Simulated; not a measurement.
# Rb3Cl6Sc, a composed functional: a self-consistent calculation at fixed positions

Program: an electronic-structure code (development build), plane waves with its own PAW datasets. The cell matches entry 7700433 of the Crystallography Open Database, at 1.003 times its volume per atom.

## Input

Lengths are in Å, energies in eV and positions fractional. Keys for the starting density, mixing and convergence are left out.

```yaml
crystal:
  lattice:
    - [0.0, 5.348907, 5.348907]
    - [5.348907, 0.0, 5.348907]
    - [5.348907, 5.348907, 0.0]
  atoms:
    - { symbol: Rb, position: [0.25, 0.25, 0.25] }
    - { symbol: Rb, position: [0.75, 0.75, 0.75] }
    - { symbol: Rb, position: [0.5, 0.5, 0.5] }
    - { symbol: Cl, position: [0.2299, 0.7701, 0.7701] }
    - { symbol: Cl, position: [0.7701, 0.2299, 0.7701] }
    - { symbol: Cl, position: [0.7701, 0.2299, 0.2299] }
    - { symbol: Cl, position: [0.2299, 0.7701, 0.2299] }
    - { symbol: Cl, position: [0.7701, 0.7701, 0.2299] }
    - { symbol: Cl, position: [0.2299, 0.2299, 0.7701] }
    - { symbol: Sc, position: [0.0, 0.0, 0.0] }
kpoints:
  mp_grid: { grid: [3, 3, 3], shift: [0.0, 0.0, 0.0] }
magnetization:
  spin_polarized: false
scf:
  occupations: { method: fermi_dirac, width: 0.0965 }
  lower_state_search: "off"
hamiltonian:
  pseudopotentials: { kind: paw }
  xc: { exchange: r2scan, correlation: pbe }
basis:
  ecutwfc: 500
```

## Result

- Free energy: -18498.6337 eV per cell, -1849.8634 eV per atom (its zero depends on the PAW datasets)
- Energy extrapolated to zero smearing: -18498.6337 eV per cell
- Valence electrons: 80
- k-points at the start of the run: 4
- Spin: not polarised

Electrons near each atom are the smooth valence density's integral over a sphere (radii in Å: Rb 1.40, Cl 1.28, Sc 1.40). The spheres may overlap, only waves up to 11 Å⁻¹ are summed, and the values aren't ionic charges.

| Atom | Electrons |
|---|---|
| Rb 1 | 7.44 |
| Rb 2 | 7.44 |
| Rb 3 | 7.59 |
| Cl 4 | 6.31 |
| Cl 5 | 6.31 |
| Cl 6 | 6.31 |
| Cl 7 | 6.31 |
| Cl 8 | 6.31 |
| Cl 9 | 6.31 |
| Sc 10 | 9.58 |

Long-wave Fourier components of the smooth valence density, as its integral over the cell times exp(-iG·r), in electrons:

| h k l | d, Å | Re | Im |
|---|---|---|---|
| 0 0 1 | 6.176 | 6.54 | 0.00 |
| 0 1 0 | 6.176 | 6.54 | 0.00 |
| 1 0 0 | 6.176 | 6.54 | 0.00 |
| 1 1 1 | 6.176 | 6.54 | 0.00 |
| 0 1 1 | 5.349 | 14.0 | 0.00 |
| 1 0 1 | 5.349 | 14.0 | 0.00 |
| 1 1 0 | 5.349 | 14.0 | 0.00 |
| 0 1 -1 | 3.782 | 14.6 | 0.00 |
| 1 0 -1 | 3.782 | 14.6 | 0.00 |
| 1 1 2 | 3.782 | 14.6 | 0.00 |
| 1 2 1 | 3.782 | 14.6 | 0.00 |
| 1 -1 0 | 3.782 | 14.6 | 0.00 |
| 2 1 1 | 3.782 | 14.6 | 0.00 |
| 0 1 2 | 3.225 | 1.02 | 0.00 |

This state isn't known to be the ground state.
